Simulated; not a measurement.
# AmO2, PBE +U with spin-orbit coupling: a self-consistent calculation at fixed positions

Program: an electronic-structure code (development build), plane waves with its own PAW datasets. The cell is a known structure type with other elements put in, at an estimated volume, with no exact symmetry. It was generated, and needn't be a real material.

## Input

Lengths are in Å, energies in eV and positions fractional. Keys for the starting density, mixing and convergence are left out.

```yaml
crystal:
  lattice:
    - [0.0, 2.69066449, 2.69066449]
    - [2.69066449, 0.0, 2.69066449]
    - [2.69066449, 2.69066449, 0.0]
  atoms:
    - { symbol: Am, position: [0.017548949, 0.996453966, 0.006212019] }
    - { symbol: O, position: [0.255787707, 0.239795156, 0.23965532] }
    - { symbol: O, position: [0.778654481, 0.733700902, 0.729865564] }
kpoints:
  mp_grid: { grid: [6, 6, 6], shift: [0.0, 0.0, 0.0] }
magnetization:
  noncollinear: true
  spin_orbit: true
scf:
  occupations: { method: gaussian, width: 0.0136 }
hamiltonian:
  pseudopotentials: { kind: paw_fr }
  xc: pbe
  hubbard:
    projectors: all-electron-ortho-atomic
    sites: [{ species: Am, l: f, u: 4.38, j: 0.5 }]
basis:
  ecutwfc: 420
```

## Result

- Free energy: -16856.7430 eV per cell, -5618.9143 eV per atom (its zero depends on the PAW datasets)
- Energy extrapolated to zero smearing: -16856.7427 eV per cell
- Valence electrons: 29
- k-points at the start of the run: 112
- Spin: spinor wavefunctions, with every site's spin moment under 0.01 μB

Electrons near each atom are the smooth valence density's integral over a sphere (radii in Å: Am 1.40, O 0.95). The spheres may overlap, only waves up to 11 Å⁻¹ are summed, and the values aren't ionic charges.

| Atom | Electrons |
|---|---|
| Am 1 | 14.38 |
| O 2 | 5.72 |
| O 3 | 5.71 |

Eigenvalues of the Hubbard occupation matrices (spin and orbital together):

- Am 1 5f: 0.03 0.03 0.03 0.03 0.03 0.03 0.06 0.06 0.82 0.82 0.97 0.97 0.98 0.98

Long-wave Fourier components of the smooth valence density, as the integral over the cell of the density times exp(-iG·r), in electrons:

| h k l | d, Å | Re | Im |
|---|---|---|---|
| 0 0 1 | 3.107 | 8.59 | -0.36 |
| 0 1 0 | 3.107 | 8.70 | 0.19 |
| 1 0 0 | 3.107 | 9.49 | -1.05 |
| 1 1 1 | 3.107 | 8.61 | -1.12 |
| 0 1 1 | 2.691 | -0.78 | -1.62 |
| 1 0 1 | 2.691 | -1.00 | -1.01 |
| 1 1 0 | 2.691 | -0.93 | -0.45 |
| 1 2 1 | 1.903 | 9.64 | 0.45 |
| 2 1 1 | 1.903 | 9.58 | -1.16 |
| 0 1 -1 | 1.903 | 9.72 | 0.18 |
| 1 0 -1 | 1.903 | 9.56 | -1.43 |
| 1 1 2 | 1.903 | 9.59 | 0.27 |
| 1 -1 0 | 1.903 | 9.56 | -1.61 |
| 0 1 2 | 1.623 | 3.00 | -0.04 |

A later search on this cell and these settings reached a lower state, so the state above isn't the ground state. An open f shell has many self-consistent states, and a run often ends in a higher one.
